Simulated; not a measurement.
# Ru2LuGe2, r2SCAN: a self-consistent calculation at fixed positions

Program: an electronic-structure code (development build), plane waves with its own PAW datasets. The cell is a known structure type with other elements put in, at an estimated volume. It was generated, and needn't be a real material.

## Input

Lengths are in Å, energies in eV and positions fractional. Keys for the starting density, mixing and convergence are left out.

```yaml
crystal:
  lattice:
    - [0.0, 4.16492, 0.0]
    - [4.16492, 0.0, 0.0]
    - [2.08246, 2.08246, -4.873874]
  atoms:
    - { symbol: Ru, position: [0.75, 0.25, 0.5] }
    - { symbol: Ru, position: [0.25, 0.75, 0.5] }
    - { symbol: Lu, position: [0.0, 0.0, 0.0] }
    - { symbol: Ge, position: [0.369, 0.369, 0.262] }
    - { symbol: Ge, position: [0.631, 0.631, 0.738] }
kpoints:
  mp_grid: { grid: [5, 5, 4], shift: [0.5, 0.5, 0.5] }
magnetization:
  spin_polarized: false
scf:
  occupations: { method: fermi_dirac, width: 0.0625 }
  lower_state_search: "off"
hamiltonian:
  pseudopotentials: { kind: paw }
  xc: r2scan
basis:
  ecutwfc: 500
```

## Result

- Free energy: -35134.0989 eV per cell, -7026.8198 eV per atom (its zero depends on the PAW datasets)
- Energy extrapolated to zero smearing: -35134.0849 eV per cell
- Valence electrons: 85
- k-points at the start of the run: 30
- Spin: not polarised

Electrons near each atom are the smooth valence density's integral over a sphere (radii in Å: Ru 1.40, Lu 1.40, Ge 1.40). The spheres may overlap, only waves up to 11 Å⁻¹ are summed, and the values aren't ionic charges.

| Atom | Electrons |
|---|---|
| Ru 1 | 15.55 |
| Ru 2 | 15.55 |
| Lu 3 | 22.78 |
| Ge 4 | 13.70 |
| Ge 5 | 13.70 |

Long-wave Fourier components of the smooth valence density, as its integral over the cell times exp(-iG·r), in electrons:

| h k l | d, Å | Re | Im |
|---|---|---|---|
| 0 0 1 | 4.874 | -7.01 | 0.00 |
| 0 1 0 | 3.830 | 4.49 | 0.00 |
| 0 1 1 | 3.830 | 4.49 | 0.00 |
| 1 0 0 | 3.830 | 4.49 | 0.00 |
| 1 0 1 | 3.830 | 4.49 | 0.00 |
| 1 1 1 | 2.945 | 17.1 | 0.00 |
| 1 -1 0 | 2.945 | 17.1 | 0.00 |
| 0 1 2 | 2.562 | 29.2 | 0.00 |
| 0 1 -1 | 2.562 | 29.2 | 0.00 |
| 1 0 2 | 2.562 | 29.2 | 0.00 |
| 1 0 -1 | 2.562 | 29.2 | 0.00 |
| 1 1 0 | 2.521 | 30.1 | 0.00 |
| 1 1 2 | 2.521 | 30.1 | 0.00 |
| 1 -1 1 | 2.521 | 30.1 | 0.00 |

This state isn't known to be the ground state.
